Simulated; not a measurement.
# Mn2S2, PBE: a self-consistent calculation at fixed positions

Program: an electronic-structure code (development build), plane waves with its own PAW datasets. The cell is a known structure type with other elements put in, at an estimated volume, with no exact symmetry. It was generated, and needn't be a real material.

## Input

Lengths are in Å, energies in eV and positions fractional. Keys for the starting density, mixing and convergence are left out.

```yaml
crystal:
  lattice:
    - [4.034557, -0.01299, -0.004111]
    - [-2.028528, 3.54543, 0.002068]
    - [-0.006632, 2.3e-05, 6.529934]
  atoms:
    - { symbol: Mn, position: [0.390386, 0.758825, 0.975004], spin: 3.49, spin_axis: [0.0, 0.0, 1.0] }
    - { symbol: Mn, position: [0.639559, 0.251576, 0.488949], spin: 3.49, spin_axis: [0.86603, 0.0, -0.5] }
    - { symbol: S, position: [0.299936, 0.596775, 0.355757] }
    - { symbol: S, position: [0.694954, 0.377925, 0.867288] }
kpoints:
  mp_grid: { grid: [5, 5, 3], shift: [0.0, 0.5, 0.5] }
magnetization:
  noncollinear: true
  spin_orbit: false
scf:
  occupations: { method: fermi_dirac }
hamiltonian:
  pseudopotentials: { kind: paw }
  xc: pbe
basis:
  ecutwfc: 420
```

## Result

The moments were held by a constraint that the input above leaves out: spin_locking {"lock_directions": true}.

- Free energy: -9603.7444 eV per cell, -2400.9361 eV per atom (its zero depends on the PAW datasets)
- Energy extrapolated to zero smearing: -9603.7426 eV per cell
- Valence electrons: 42
- k-points at the start of the run: 38
- Spin: spinor wavefunctions
- Total spin moment of the cell: about (4.2, 0.0, 2.4) μB

Electrons near each atom are the smooth valence density's integral over a sphere (radii in Å: Mn 1.40, S 1.32). The spheres may overlap, only waves up to 11 Å⁻¹ are summed, and the values aren't ionic charges. The spin moments are the program's own, under a smooth weight round each atom that overlaps its neighbours', so an atom can show some of a neighbour's spin and they needn't add up to the total.

| Atom | Electrons | Spin moment (x, y, z), μB |
|---|---|---|
| Mn 1 | 14.02 | 0.01, 0.00, 4.02 |
| Mn 2 | 13.94 | 3.50, 0.00, -2.01 |
| S 3 | 5.37 | 0.12, 0.00, -0.03 |
| S 4 | 5.43 | 0.04, 0.00, 0.15 |

Long-wave Fourier components of the smooth valence density, as its integral over the cell times exp(-iG·r), in electrons:

| h k l | d, Å | Re | Im |
|---|---|---|---|
| 0 0 1 | 6.530 | 0.14 | 0.93 |
| 0 1 0 | 3.539 | -4.73 | -0.45 |
| 1 -1 0 | 3.515 | -18.5 | 1.14 |
| 1 0 0 | 3.495 | -17.9 | 1.45 |
| 0 0 2 | 3.265 | 19.9 | 10.8 |
| 0 1 -1 | 3.111 | 0.39 | 18.1 |
| 0 1 1 | 3.111 | 1.13 | 18.9 |
| 1 -1 -1 | 3.097 | -1.64 | 11.8 |
| 1 -1 1 | 3.093 | 3.01 | 10.2 |
| 1 0 -1 | 3.084 | 1.01 | -10.4 |
| 1 0 1 | 3.079 | -3.83 | -12.0 |
| 0 1 -2 | 2.400 | 2.08 | 1.72 |
| 0 1 2 | 2.400 | -0.50 | -2.66 |
| 1 -1 -2 | 2.394 | -11.0 | 4.20 |
